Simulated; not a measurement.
# C4Tl2N4, r2SCAN with spin-orbit coupling: a self-consistent calculation at fixed positions

Program: an electronic-structure code (development build), plane waves with its own PAW datasets. The cell is a known structure type with other elements put in, then strained and with its atoms displaced. It was generated, and needn't be a real material.

## Input

Lengths are in Å, energies in eV and positions fractional. Keys for the starting density, mixing and convergence are left out.

```yaml
crystal:
  lattice:
    - [6.509924, -0.02306, 0.096994]
    - [-0.02306, 6.584875, -0.138305]
    - [0.096994, -0.138305, 6.684053]
  atoms:
    - { symbol: C, position: [0.191026, 0.188862, 0.17561] }
    - { symbol: C, position: [0.185591, 0.805785, 0.808691] }
    - { symbol: C, position: [0.806132, 0.825434, 0.180196] }
    - { symbol: C, position: [0.811416, 0.193385, 0.804302] }
    - { symbol: Tl, position: [0.010604, 0.987366, 0.998365] }
    - { symbol: Tl, position: [0.488101, 0.505613, 0.49173] }
    - { symbol: "N", position: [0.300783, 0.289492, 0.296066] }
    - { symbol: "N", position: [0.309746, 0.715502, 0.684452] }
    - { symbol: "N", position: [0.709079, 0.698108, 0.305749] }
    - { symbol: "N", position: [0.702369, 0.303127, 0.692872] }
kpoints:
  mp_grid: { grid: [3, 3, 3], shift: [0.5, 0.5, 0.0] }
magnetization:
  noncollinear: true
  spin_orbit: true
scf:
  occupations: { method: fermi_dirac }
hamiltonian:
  pseudopotentials: { kind: paw_fr }
  xc: r2scan
basis:
  ecutwfc: 500
```

## Result

- Free energy: -25384.3847 eV per cell, -2538.4385 eV per atom (its zero depends on the PAW datasets)
- Energy extrapolated to zero smearing: -25384.3737 eV per cell
- Valence electrons: 62
- k-points at the start of the run: 14
- Spin: spinor wavefunctions, with every site's spin moment under 0.01 μB

Electrons near each atom are the smooth valence density's integral over a sphere (radii in Å: C 1.06, Tl 1.40, N 1.02). The spheres may overlap, only waves up to 11 Å⁻¹ are summed, and the values aren't ionic charges.

| Atom | Electrons |
|---|---|
| C 1 | 4.25 |
| C 2 | 4.24 |
| C 3 | 3.96 |
| C 4 | 4.06 |
| Tl 5 | 11.67 |
| Tl 6 | 11.46 |
| N 7 | 5.08 |
| N 8 | 5.07 |
| N 9 | 4.87 |
| N 10 | 4.98 |

Long-wave Fourier components of the smooth valence density, as its integral over the cell times exp(-iG·r), in electrons:

| h k l | d, Å | Re | Im |
|---|---|---|---|
| 0 0 1 | 6.678 | -1.06 | -0.38 |
| 0 1 0 | 6.580 | 0.02 | 1.08 |
| 1 0 0 | 6.508 | -0.68 | -1.21 |
| 0 1 -1 | 4.787 | 23.2 | -0.52 |
| 1 0 1 | 4.730 | 22.7 | 0.41 |
| 1 -1 0 | 4.641 | 22.2 | -0.80 |
| 1 1 0 | 4.613 | 22.3 | -0.13 |
| 1 0 -1 | 4.594 | 22.9 | -0.70 |
| 0 1 1 | 4.593 | 22.3 | 0.37 |
| 1 -1 1 | 3.904 | 0.85 | -24.7 |
| 1 1 -1 | 3.811 | -1.48 | -21.5 |
| 1 1 1 | 3.781 | 0.13 | 21.8 |
| 1 -1 -1 | 3.725 | 0.89 | 20.2 |
| 0 0 2 | 3.339 | -2.29 | -0.41 |

This state isn't known to be the ground state.
